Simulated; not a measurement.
# Y2As2O8, r2SCAN: a self-consistent calculation at fixed positions

Program: an electronic-structure code (development build), plane waves with its own PAW datasets. The cell is strained, with displaced atoms. It was generated, and needn't be a real material.

## Input

Lengths are in Å, energies in eV and positions fractional. Keys for the starting density, mixing and convergence are left out.

```yaml
crystal:
  lattice:
    - [-3.70306, 3.469271, 3.049444]
    - [3.608204, -3.525735, 3.007249]
    - [3.71859, 3.541264, -3.111501]
  atoms:
    - { symbol: "Y", position: [0.988258, 0.996177, 0.013271] }
    - { symbol: "Y", position: [0.753138, 0.249355, 0.500848] }
    - { symbol: As, position: [0.489252, 0.48546, 0.978995] }
    - { symbol: As, position: [0.260884, 0.770752, 0.506301] }
    - { symbol: O, position: [0.481257, 0.31679, 0.181136] }
    - { symbol: O, position: [0.045903, 0.371492, 0.329251] }
    - { symbol: O, position: [0.0915, 0.286647, 0.804346] }
    - { symbol: O, position: [0.061126, 0.73868, 0.69742] }
    - { symbol: O, position: [0.269709, 0.934116, 0.30021] }
    - { symbol: O, position: [0.670461, 0.495451, 0.807602] }
    - { symbol: O, position: [0.623947, 0.93724, 0.688005] }
    - { symbol: O, position: [0.715998, 0.877194, 0.191238] }
kpoints:
  mp_grid: { grid: [4, 4, 4], shift: [0.0, 0.5, 0.0] }
magnetization:
  spin_polarized: false
scf:
  occupations: { method: fermi_dirac }
  lower_state_search: "off"
hamiltonian:
  pseudopotentials: { kind: paw }
  xc: r2scan
basis:
  ecutwfc: 500
```

## Result

- Free energy: -22005.2553 eV per cell, -1833.7713 eV per atom (its zero depends on the PAW datasets)
- Energy extrapolated to zero smearing: -22005.2553 eV per cell
- Valence electrons: 100
- k-points at the start of the run: 32
- Spin: not polarised

Electrons near each atom are the smooth valence density's integral over a sphere (radii in Å: Y 1.40, As 1.40, O 0.95). The spheres may overlap, only waves up to 11 Å⁻¹ are summed, and the values aren't ionic charges.

| Atom | Electrons |
|---|---|
| Y 1 | 9.12 |
| Y 2 | 9.15 |
| As 3 | 15.88 |
| As 4 | 15.80 |
| O 5 | 5.80 |
| O 6 | 5.74 |
| O 7 | 5.78 |
| O 8 | 5.69 |
| O 9 | 5.83 |
| O 10 | 5.82 |
| O 11 | 5.87 |
| O 12 | 5.76 |

Long-wave Fourier components of the smooth valence density, as the integral over the cell of the density times exp(-iG·r), in electrons:

| h k l | d, Å | Re | Im |
|---|---|---|---|
| 0 0 1 | 5.074 | -0.25 | 1.89 |
| 1 -1 0 | 5.054 | 0.22 | 0.09 |
| 1 0 -1 | 4.736 | -3.46 | 5.24 |
| 0 1 -1 | 4.623 | -4.70 | -2.02 |
| 0 1 0 | 4.599 | -2.00 | 2.59 |
| 1 0 0 | 4.541 | -3.98 | -3.35 |
| 1 -1 -1 | 3.662 | 41.4 | -0.69 |
| 1 -1 1 | 3.505 | 39.6 | -0.86 |
| 1 1 -1 | 3.027 | 0.43 | 2.45 |
| 1 0 -2 | 2.907 | -11.2 | -9.79 |
| 2 -1 -1 | 2.879 | -13.0 | -10.1 |
| 0 1 -2 | 2.840 | -12.4 | 13.5 |
| 1 -2 0 | 2.836 | -14.5 | 14.4 |
| 0 1 1 | 2.824 | -11.9 | -13.8 |

This state isn't known to be the ground state.
